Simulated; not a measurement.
# Cs4, HSE06: a self-consistent calculation at fixed positions

Program: an electronic-structure code (development build), plane waves with its own PAW datasets. The cell is a known structure type with other elements put in, at an estimated volume. It was generated, and needn't be a real material.

## Input

Lengths are in Å, energies in eV and positions fractional. Keys for the starting density, mixing and convergence are left out.

```yaml
crystal:
  lattice:
    - [2.013318, 3.487166, 0.0]
    - [-2.013318, 3.487166, 0.0]
    - [0.0, 0.0, 13.039623]
  atoms:
    - { symbol: Cs, position: [0.0, 0.0, 0.0] }
    - { symbol: Cs, position: [0.0, 0.0, 0.5] }
    - { symbol: Cs, position: [0.33333, 0.33334, 0.75] }
    - { symbol: Cs, position: [0.66666, 0.66667, 0.25] }
kpoints:
  mp_grid: { grid: [3, 3, 1], shift: [0, 0, 0] }
magnetization:
  spin_polarized: false
scf:
  occupations: { method: fermi_dirac }
hamiltonian:
  pseudopotentials: { kind: paw }
  xc: hse06
basis:
  ecutwfc: 420
```

## Result

The hybrid ran on the mesh above. Its free energy and density were then corrected to a 5×5×2 mesh, by adding the change that a PBE run showed between the two meshes.

- Free energy: -22699.1996 eV per cell, -5674.7999 eV per atom (its zero depends on the PAW datasets)
- Valence electrons: 36
- k-points at the start of the run: 3
- Spin: not polarised

Electrons near each atom are the smooth valence density's integral over a sphere (radii in Å: Cs 1.40). The spheres may overlap, only waves up to 11 Å⁻¹ are summed, and the values aren't ionic charges.

| Atom | Electrons |
|---|---|
| Cs 1 | 6.71 |
| Cs 2 | 6.71 |
| Cs 3 | 6.71 |
| Cs 4 | 6.71 |

Long-wave Fourier components of the smooth valence density, as its integral over the cell times exp(-iG·r), in electrons:

| h k l | d, Å | Re | Im |
|---|---|---|---|
| 0 1 0 | 3.487 | 3.74 | 0.00 |
| 1 0 0 | 3.487 | 3.74 | 0.00 |
| 1 1 0 | 3.487 | 3.74 | 0.00 |
| 0 1 1 | 3.369 | 6.15 | 0.00 |
| 0 1 -1 | 3.369 | -6.15 | 0.00 |
| 1 0 1 | 3.369 | 6.15 | 0.00 |
| 1 0 -1 | 3.369 | -6.15 | 0.00 |
| 1 1 1 | 3.369 | -6.15 | 0.00 |
| 1 1 -1 | 3.369 | 6.15 | 0.00 |
| 0 0 4 | 3.260 | 13.6 | 0.00 |
| 0 1 2 | 3.075 | 9.28 | 0.00 |
| 0 1 -2 | 3.075 | 9.28 | 0.00 |
| 1 0 2 | 3.075 | 9.28 | 0.00 |
| 1 0 -2 | 3.075 | 9.28 | 0.00 |

This state isn't known to be the ground state.
